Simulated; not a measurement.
# Mo6Sn2, a composed functional: a self-consistent calculation at fixed positions

Program: an electronic-structure code (development build), plane waves with its own PAW datasets. The cell is disordered. It was generated, and needn't be a real material.

## Input

Lengths are in Å, energies in eV and positions fractional. Keys for the starting density, mixing and convergence are left out.

```yaml
crystal:
  lattice:
    - [5.606073, -0.312757, -0.676818]
    - [-0.237718, 4.95636, -0.365978]
    - [1.107225, 0.953744, 4.97782]
  atoms:
    - { symbol: Mo, position: [0.376298, 0.528295, 0.392632] }
    - { symbol: Mo, position: [0.734964, 0.8974, 0.171288] }
    - { symbol: Mo, position: [0.481507, 0.280183, 0.97159] }
    - { symbol: Mo, position: [0.396052, 0.787139, 0.816391] }
    - { symbol: Mo, position: [0.011848, 0.506205, 0.096617] }
    - { symbol: Mo, position: [0.743838, 0.253036, 0.521608] }
    - { symbol: Sn, position: [0.834604, 0.741206, 0.644236] }
    - { symbol: Sn, position: [0.07319, 0.120637, 0.813161] }
kpoints:
  mp_grid: { grid: [3, 4, 4], shift: [0.0, 0.5, 0.0] }
magnetization:
  spin_polarized: false
scf:
  occupations: { method: fermi_dirac }
  lower_state_search: "off"
hamiltonian:
  pseudopotentials: { kind: paw }
  xc: { exchange: { rpw86: 0.3, slater: 0.7 }, correlation: pbe }
basis:
  ecutwfc: 420
```

## Result

- Free energy: -40926.8613 eV per cell, -5115.8577 eV per atom (its zero depends on the PAW datasets)
- Energy extrapolated to zero smearing: -40926.7234 eV per cell
- Valence electrons: 112
- k-points at the start of the run: 24
- Spin: not polarised

Electrons near each atom are the smooth valence density's integral over a sphere (radii in Å: Mo 1.40, Sn 1.40). The spheres may overlap, only waves up to 11 Å⁻¹ are summed, and the values aren't ionic charges.

| Atom | Electrons |
|---|---|
| Mo 1 | 12.65 |
| Mo 2 | 12.89 |
| Mo 3 | 12.80 |
| Mo 4 | 12.92 |
| Mo 5 | 12.80 |
| Mo 6 | 12.93 |
| Sn 7 | 12.85 |
| Sn 8 | 12.95 |

Long-wave Fourier components of the smooth valence density, as its integral over the cell times exp(-iG·r), in electrons:

| h k l | d, Å | Re | Im |
|---|---|---|---|
| 1 0 0 | 5.604 | -2.64 | 10.6 |
| 0 0 1 | 5.136 | 7.68 | 9.75 |
| 0 1 0 | 4.923 | -5.24 | 1.32 |
| 1 0 1 | 3.984 | 6.51 | -8.03 |
| 1 -1 0 | 3.904 | 4.41 | 10.2 |
| 0 1 1 | 3.770 | 4.71 | 9.38 |
| 1 0 -1 | 3.616 | -4.16 | -13.1 |
| 1 1 0 | 3.522 | 0.72 | 9.05 |
| 0 1 -1 | 3.371 | 5.56 | -13.9 |
| 1 -1 -1 | 3.140 | -10.1 | -7.32 |
| 1 1 1 | 3.117 | 3.42 | 5.49 |
| 1 -1 1 | 3.078 | 6.71 | 1.89 |
| 2 0 0 | 2.802 | 2.80 | 13.3 |
| 1 1 -1 | 2.731 | -28.1 | -5.83 |

This state isn't known to be the ground state.
